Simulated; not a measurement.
# InK4As2, r2SCAN: a self-consistent calculation at fixed positions

Program: an electronic-structure code (development build), plane waves with its own PAW datasets. The cell is a known structure type with other elements put in, at an estimated volume, with no exact symmetry. It was generated, and needn't be a real material.

## Input

Lengths are in Å, energies in eV and positions fractional. Keys for the starting density, mixing and convergence are left out.

```yaml
crystal:
  lattice:
    - [3.01903515, 5.09832352, -0.09324183]
    - [-2.91664495, 5.03920777, -0.06129925]
    - [-0.08248772, -3.51425033, 9.00997601]
  atoms:
    - { symbol: In, position: [0.978843, 0.996767, 0.013346] }
    - { symbol: K, position: [0.367445, 0.385824, 0.119243] }
    - { symbol: K, position: [0.638355, 0.583193, 0.85373] }
    - { symbol: As, position: [0.112254, 0.068673, 0.242023] }
    - { symbol: As, position: [0.90589, 0.921583, 0.762508] }
    - { symbol: K, position: [0.187782, 0.22123, 0.616997] }
    - { symbol: K, position: [0.79414, 0.7769, 0.366475] }
kpoints:
  mp_grid: { grid: [4, 4, 2], shift: [0.0, 0.5, 0.0] }
magnetization:
  spin_polarized: false
scf:
  occupations: { method: gaussian, width: 0.0286 }
  lower_state_search: "off"
hamiltonian:
  pseudopotentials: { kind: paw }
  xc: r2scan
basis:
  ecutwfc: 500
```

## Result

- Free energy: -21511.7851 eV per cell, -3073.1122 eV per atom (its zero depends on the PAW datasets)
- Energy extrapolated to zero smearing: -21511.7844 eV per cell
- Valence electrons: 79
- k-points at the start of the run: 16
- Spin: not polarised

Electrons near each atom are the smooth valence density's integral over a sphere (radii in Å: In 1.40, K 1.40, As 1.40). The spheres may overlap, only waves up to 11 Å⁻¹ are summed, and the values aren't ionic charges.

| Atom | Electrons |
|---|---|
| In 1 | 12.14 |
| K 2 | 7.84 |
| K 3 | 7.84 |
| As 4 | 14.46 |
| As 5 | 14.19 |
| K 6 | 7.82 |
| K 7 | 7.81 |

Long-wave Fourier components of the smooth valence density, as its integral over the cell times exp(-iG·r), in electrons:

| h k l | d, Å | Re | Im |
|---|---|---|---|
| 0 0 1 | 8.955 | 13.3 | -0.68 |
| 1 0 0 | 5.050 | 26.4 | 0.63 |
| 1 1 -1 | 5.006 | 28.5 | 2.25 |
| 0 1 0 | 4.983 | 24.8 | -0.15 |
| 1 0 -1 | 4.861 | 16.1 | 1.30 |
| 0 1 -1 | 4.759 | 10.3 | 2.13 |
| 1 1 0 | 4.694 | 10.9 | 0.63 |
| 0 0 2 | 4.478 | -16.5 | -1.13 |
| 1 1 -2 | 4.104 | -5.28 | 3.83 |
| 1 0 1 | 4.047 | -10.9 | 1.18 |
| 0 1 1 | 4.038 | -4.78 | -2.53 |
| 1 0 -2 | 3.770 | 12.8 | 0.78 |
| 0 1 -2 | 3.702 | 8.96 | -1.16 |
| 1 1 1 | 3.632 | 9.47 | 4.21 |

This state isn't known to be the ground state.
